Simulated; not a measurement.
# O24Co3H6Li6, PBEsol: a self-consistent calculation at fixed positions

Program: an electronic-structure code (development build), plane waves with its own PAW datasets. The cell is a slab in vacuum. It was generated, and needn't be a real material.

## Input

Lengths are in Å, energies in eV and positions fractional. Keys for the starting density, mixing and convergence are left out.

```yaml
crystal:
  lattice:
    - [5.519147, 0.0, 0.0]
    - [1.905895, -8.338087, 0.0]
    - [0.0, 0.0, 15.679486]
  atoms:
    - { symbol: O, position: [0.811062, 0.550506, 0.099245] }
    - { symbol: O, position: [0.677543, 0.016262, 0.259024] }
    - { symbol: O, position: [0.500993, 0.492591, 0.416681] }
    - { symbol: O, position: [0.078485, 0.783642, 0.006478] }
    - { symbol: O, position: [0.900974, 0.265567, 0.165817] }
    - { symbol: O, position: [0.746116, 0.733859, 0.323099] }
    - { symbol: Co, position: [0.949561, 0.162045, 0.056334] }
    - { symbol: Co, position: [0.779518, 0.641442, 0.214782] }
    - { symbol: Co, position: [0.641012, 0.112553, 0.370514] }
    - { symbol: H, position: [0.656127, 0.561545, 0.007102] }
    - { symbol: H, position: [0.495887, 0.031054, 0.168903] }
    - { symbol: H, position: [0.345907, 0.520735, 0.329744] }
    - { symbol: H, position: [0.230052, 0.769671, 0.102076] }
    - { symbol: H, position: [0.08086, 0.246941, 0.262003] }
    - { symbol: H, position: [0.922526, 0.727532, 0.420609] }
    - { symbol: O, position: [0.641041, 0.338856, 0.01725] }
    - { symbol: O, position: [0.478067, 0.812841, 0.178973] }
    - { symbol: O, position: [0.32262, 0.288126, 0.336727] }
    - { symbol: O, position: [0.233833, 0.999611, 0.091842] }
    - { symbol: O, position: [0.092639, 0.473226, 0.248306] }
    - { symbol: O, position: [0.932673, 0.944137, 0.408799] }
    - { symbol: O, position: [0.537124, 0.759802, 0.0154] }
    - { symbol: O, position: [0.372783, 0.238321, 0.171389] }
    - { symbol: O, position: [0.191788, 0.720632, 0.323889] }
    - { symbol: O, position: [0.363143, 0.575769, 0.096214] }
    - { symbol: O, position: [0.198084, 0.047923, 0.255509] }
    - { symbol: O, position: [0.052885, 0.514793, 0.413293] }
    - { symbol: O, position: [0.715045, 0.026332, 0.092294] }
    - { symbol: O, position: [0.564539, 0.499271, 0.249883] }
    - { symbol: O, position: [0.39316, 0.980056, 0.41644] }
    - { symbol: O, position: [0.168786, 0.302748, 0.017512] }
    - { symbol: O, position: [0.010365, 0.781797, 0.176722] }
    - { symbol: O, position: [0.865712, 0.253958, 0.333693] }
    - { symbol: Li, position: [0.139593, 0.424773, 0.119979] }
    - { symbol: Li, position: [0.974079, 0.906687, 0.278096] }
    - { symbol: Li, position: [0.82794, 0.378473, 0.434055] }
    - { symbol: Li, position: [0.592605, 0.381312, 0.152855] }
    - { symbol: Li, position: [0.441444, 0.856277, 0.30909] }
    - { symbol: Li, position: [0.263718, 0.329368, 0.465362] }
kpoints:
  mp_grid: { grid: [4, 2, 1], shift: [0.5, 0.0, 0.0] }
magnetization:
  spin_polarized: false
scf:
  occupations: { method: fermi_dirac }
  lower_state_search: "off"
hamiltonian:
  pseudopotentials: { kind: paw }
  xc: pbesol
basis:
  ecutwfc: 420
```

## Result

- Free energy: -29970.4574 eV per cell, -768.4733 eV per atom (its zero depends on the PAW datasets)
- Energy extrapolated to zero smearing: -29969.6031 eV per cell
- Valence electrons: 219
- k-points at the start of the run: 4
- Spin: not polarised

Electrons near each atom are the smooth valence density's integral over a sphere (radii in Å: O 0.95, Co 1.39, H 0.66, Li 1.40). The spheres may overlap, only waves up to 11 Å⁻¹ are summed, and the values aren't ionic charges.

| Atom | Electrons |
|---|---|
| O 1 | 5.35 |
| O 2 | 5.38 |
| O 3 | 5.30 |
| O 4 | 5.09 |
| O 5 | 5.37 |
| O 6 | 5.40 |
| Co 7 | 16.80 |
| Co 8 | 17.16 |
| Co 9 | 16.70 |
| H 10 | 0.36 |
| H 11 | 0.35 |
| H 12 | 0.37 |
| H 13 | 0.37 |
| H 14 | 0.37 |
| H 15 | 0.33 |
| O 16 | 5.25 |
| O 17 | 5.28 |
| O 18 | 5.27 |
| O 19 | 5.23 |
| O 20 | 5.27 |
| O 21 | 5.30 |
| O 22 | 5.09 |
| O 23 | 5.23 |
| O 24 | 5.23 |
| O 25 | 5.22 |
| O 26 | 5.23 |
| O 27 | 5.31 |
| O 28 | 5.23 |
| O 29 | 5.34 |
| O 30 | 5.27 |
| O 31 | 5.28 |
| O 32 | 5.29 |
| O 33 | 5.35 |
| Li 34 | 3.93 |
| Li 35 | 4.64 |
| Li 36 | 3.62 |
| Li 37 | 4.40 |
| Li 38 | 4.04 |
| Li 39 | 2.91 |

Long-wave Fourier components of the smooth valence density, as its integral over the cell times exp(-iG·r), in electrons:

| h k l | d, Å | Re | Im |
|---|---|---|---|
| 0 0 1 | 15.680 | 27.7 | -143 |
| 0 1 0 | 8.338 | 3.02 | -10.1 |
| 0 0 2 | 7.840 | -11.2 | -4.03 |
| 0 1 1 | 7.362 | -3.26 | -1.54 |
| 0 1 -1 | 7.362 | -3.01 | 0.17 |
| 0 1 2 | 5.712 | 10.0 | -9.58 |
| 0 1 -2 | 5.712 | 1.75 | -28.0 |
| 1 0 0 | 5.380 | 7.38 | 21.7 |
| 0 0 3 | 5.226 | 25.8 | -37.5 |
| 1 0 1 | 5.089 | 33.8 | -1.31 |
| 1 0 -1 | 5.089 | -4.13 | 2.30 |
| 1 1 0 | 5.064 | -1.31 | -2.71 |
| 1 1 1 | 4.819 | 12.4 | -16.0 |
| 1 1 -1 | 4.819 | 11.0 | -35.7 |

This state isn't known to be the ground state.
